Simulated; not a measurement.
# S4MnAsCl, PBE: a self-consistent calculation at fixed positions

Program: an electronic-structure code (development build), plane waves with its own PAW datasets. The cell is a crystal's, with a point defect. It was generated, and needn't be a real material.

## Input

Lengths are in Å, energies in eV and positions fractional. Keys for the starting density, mixing and convergence are left out.

```yaml
crystal:
  lattice:
    - [0.05939, 5.967073, 0.061563]
    - [6.177689, 0.05939, -0.189547]
    - [3.271209, 2.963646, -4.873902]
  atoms:
    - { symbol: S, position: [0.38845, 0.445885, 0.701667] }
    - { symbol: S, position: [0.548573, 0.090165, 0.288416] }
    - { symbol: S, position: [0.872576, 0.801852, 0.748989] }
    - { symbol: S, position: [0.191312, 0.652564, 0.235234] }
    - { symbol: Mn, position: [0.982871, 0.006969, 0.015304] }
    - { symbol: As, position: [0.232758, 0.76979, 0.490566] }
    - { symbol: Cl, position: [0.918448, 0.43937, 0.132393] }
kpoints:
  mp_grid: { grid: [4, 4, 4], shift: [0.0, 0.0, 0.5] }
magnetization:
  spin_polarized: false
scf:
  occupations: { method: fermi_dirac }
  lower_state_search: "off"
hamiltonian:
  pseudopotentials: { kind: paw }
  xc: pbe
basis:
  ecutwfc: 420
```

## Result

- Free energy: -13437.8339 eV per cell, -1919.6906 eV per atom (its zero depends on the PAW datasets)
- Energy extrapolated to zero smearing: -13437.6386 eV per cell
- Valence electrons: 61
- k-points at the start of the run: 32
- Spin: not polarised

Electrons near each atom are the smooth valence density's integral over a sphere (radii in Å: S 1.32, Mn 1.40, As 1.40, Cl 1.28). The spheres may overlap, only waves up to 11 Å⁻¹ are summed, and the values aren't ionic charges.

| Atom | Electrons |
|---|---|
| S 1 | 5.17 |
| S 2 | 5.36 |
| S 3 | 5.22 |
| S 4 | 5.18 |
| Mn 5 | 13.77 |
| As 6 | 14.68 |
| Cl 7 | 6.13 |

Long-wave Fourier components of the smooth valence density, as its integral over the cell times exp(-iG·r), in electrons:

| h k l | d, Å | Re | Im |
|---|---|---|---|
| 0 1 1 | 5.344 | 5.60 | -14.6 |
| 1 0 0 | 5.117 | 15.8 | -11.1 |
| 0 1 0 | 5.048 | 7.67 | 13.8 |
| 1 0 1 | 5.019 | 14.7 | 13.2 |
| 0 0 1 | 4.802 | 1.72 | -5.97 |
| 1 1 1 | 4.332 | -4.96 | -2.29 |
| 1 -1 0 | 4.244 | -4.79 | -1.93 |
| 1 -1 -1 | 3.277 | 18.0 | -9.75 |
| 1 1 2 | 3.263 | 19.4 | -8.73 |
| 1 1 0 | 3.172 | 18.4 | 7.04 |
| 1 -1 1 | 3.092 | 17.2 | 15.8 |
| 0 2 1 | 3.084 | 14.8 | -4.52 |
| 2 0 1 | 2.983 | 14.3 | 4.05 |
| 0 1 2 | 2.917 | 10.2 | 10.4 |

This state isn't known to be the ground state.
